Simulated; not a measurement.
# P4Cu4Th2, a composed functional: a self-consistent calculation at fixed positions

Program: an electronic-structure code (development build), plane waves with its own PAW datasets. The cell is disordered. It was generated, and needn't be a real material.

## Input

Lengths are in Å, energies in eV and positions fractional. Keys for the starting density, mixing and convergence are left out.

```yaml
crystal:
  lattice:
    - [5.622548, 0.145914, -1.401456]
    - [0.161338, 4.927163, 0.257131]
    - [0.311354, 0.090759, 6.560141]
  atoms:
    - { symbol: P, position: [0.282272, 0.052633, 0.488744] }
    - { symbol: P, position: [0.42409, 0.86942, 0.226229] }
    - { symbol: P, position: [0.545388, 0.748502, 0.686584] }
    - { symbol: P, position: [0.312627, 0.690579, 0.919687] }
    - { symbol: Cu, position: [0.988264, 0.743727, 0.132948] }
    - { symbol: Cu, position: [0.202332, 0.252977, 0.793567] }
    - { symbol: Cu, position: [0.280995, 0.335949, 0.178322] }
    - { symbol: Cu, position: [0.946199, 0.858089, 0.702952] }
    - { symbol: Th, position: [0.794059, 0.401027, 0.443742] }
    - { symbol: Th, position: [0.72148, 0.256189, 0.938827] }
kpoints:
  mp_grid: { grid: [3, 4, 3], shift: [0.0, 0.0, 0.5] }
magnetization:
  spin_polarized: false
scf:
  occupations: { method: fermi_dirac }
  lower_state_search: "off"
hamiltonian:
  pseudopotentials: { kind: paw }
  xc: { exchange: r2scan, correlation: pbe }
basis:
  ecutwfc: 500
```

## Result

- Free energy: -56043.4566 eV per cell, -5604.3457 eV per atom (its zero depends on the PAW datasets)
- Energy extrapolated to zero smearing: -56043.3736 eV per cell
- Valence electrons: 120
- k-points at the start of the run: 19
- Spin: not polarised

Electrons near each atom are the smooth valence density's integral over a sphere (radii in Å: P 1.39, Cu 1.40, Th 1.40). The spheres may overlap, only waves up to 11 Å⁻¹ are summed, and the values aren't ionic charges.

| Atom | Electrons |
|---|---|
| P 1 | 4.76 |
| P 2 | 4.76 |
| P 3 | 4.90 |
| P 4 | 4.93 |
| Cu 5 | 18.53 |
| Cu 6 | 18.74 |
| Cu 7 | 18.77 |
| Cu 8 | 18.72 |
| Th 9 | 8.54 |
| Th 10 | 8.58 |

Long-wave Fourier components of the smooth valence density, as its integral over the cell times exp(-iG·r), in electrons:

| h k l | d, Å | Re | Im |
|---|---|---|---|
| 0 0 1 | 6.423 | 17.8 | 6.57 |
| 1 0 0 | 5.675 | 27.4 | -18.2 |
| 0 1 0 | 4.917 | -1.24 | -5.27 |
| 1 0 -1 | 4.747 | 9.12 | -21.1 |
| 0 1 1 | 4.059 | -3.70 | 13.3 |
| 1 0 1 | 3.887 | -0.64 | -3.09 |
| 1 1 0 | 3.829 | -16.3 | 25.1 |
| 0 1 -1 | 3.766 | -8.28 | -19.2 |
| 1 -1 0 | 3.613 | 31.5 | -15.6 |
| 1 -1 -1 | 3.429 | 10.1 | -14.4 |
| 1 1 -1 | 3.401 | -14.4 | 11.8 |
| 0 0 2 | 3.211 | -30.2 | -21.7 |
| 1 1 1 | 3.187 | 2.71 | 20.1 |
| 1 0 -2 | 3.068 | -9.27 | 36.6 |

This state isn't known to be the ground state.
